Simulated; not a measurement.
# Pd2SrSi2, PBE0: a self-consistent calculation at fixed positions

Program: an electronic-structure code (development build), plane waves with its own PAW datasets. The cell is a known structure type with other elements put in, at an estimated volume. It was generated, and needn't be a real material.

## Input

Lengths are in Å, energies in eV and positions fractional. Keys for the starting density, mixing and convergence are left out.

```yaml
crystal:
  lattice:
    - [0.0, 4.19928872, 0.0]
    - [4.19928872, 0.0, 0.0]
    - [2.09964436, 2.09964436, -4.87194412]
  atoms:
    - { symbol: Pd, position: [0.75, 0.25, 0.5], spin: 1.0 }
    - { symbol: Pd, position: [0.25, 0.75, 0.5], spin: 1.0 }
    - { symbol: Sr, position: [0.0, 0.0, 0.0] }
    - { symbol: Si, position: [0.363, 0.363, 0.274] }
    - { symbol: Si, position: [0.637, 0.637, 0.726] }
kpoints:
  mp_grid: { grid: [3, 3, 2], shift: [0, 0, 0] }
magnetization:
  spin_polarized: true
scf:
  occupations: { method: cold, width: 0.0383 }
hamiltonian:
  pseudopotentials: { kind: paw }
  xc: pbe0
basis:
  ecutwfc: 420
```

## Result

The hybrid ran on the mesh above. Its free energy and density were then corrected to a 5×5×4 mesh, by adding the change that a PBE run showed between the two meshes.

- Free energy: -18772.4793 eV per cell, -3754.4959 eV per atom (its zero depends on the PAW datasets)
- Valence electrons: 54
- Spin: collinear
- Total spin moment of the cell: about 0.0 μB

Electrons near each atom are the smooth valence density's integral over a sphere (radii in Å: Pd 1.40, Sr 1.40, Si 1.40). The spheres may overlap, only waves up to 11 Å⁻¹ are summed, and the values aren't ionic charges. The spin moments are the program's own, from other spheres that don't overlap.

| Atom | Electrons | Spin moment, μB |
|---|---|---|
| Pd 1 | 17.75 | 0.04 |
| Pd 2 | 17.75 | 0.04 |
| Sr 3 | 8.14 | 0.03 |
| Si 4 | 3.74 | 0.03 |
| Si 5 | 3.74 | 0.03 |

Long-wave Fourier components of the smooth valence density, as its integral over the cell times exp(-iG·r), in electrons:

| h k l | d, Å | Re | Im |
|---|---|---|---|
| 0 0 1 | 4.872 | -23.8 | 0.00 |
| 0 1 0 | 3.856 | 3.58 | 0.00 |
| 0 1 1 | 3.856 | 3.58 | 0.00 |
| 1 0 0 | 3.856 | 3.58 | 0.00 |
| 1 0 1 | 3.856 | 3.59 | 0.00 |
| 1 1 1 | 2.969 | -16.6 | 0.00 |
| 1 -1 0 | 2.969 | -16.6 | 0.00 |
| 0 1 2 | 2.569 | 4.73 | 0.00 |
| 0 1 -1 | 2.569 | 4.73 | 0.00 |
| 1 0 2 | 2.569 | 4.73 | 0.00 |
| 1 0 -1 | 2.569 | 4.73 | 0.00 |
| 1 1 0 | 2.535 | 23.5 | 0.00 |
| 1 1 2 | 2.535 | 23.5 | 0.00 |
| 1 -1 1 | 2.535 | 23.5 | 0.00 |

This state isn't known to be the ground state.
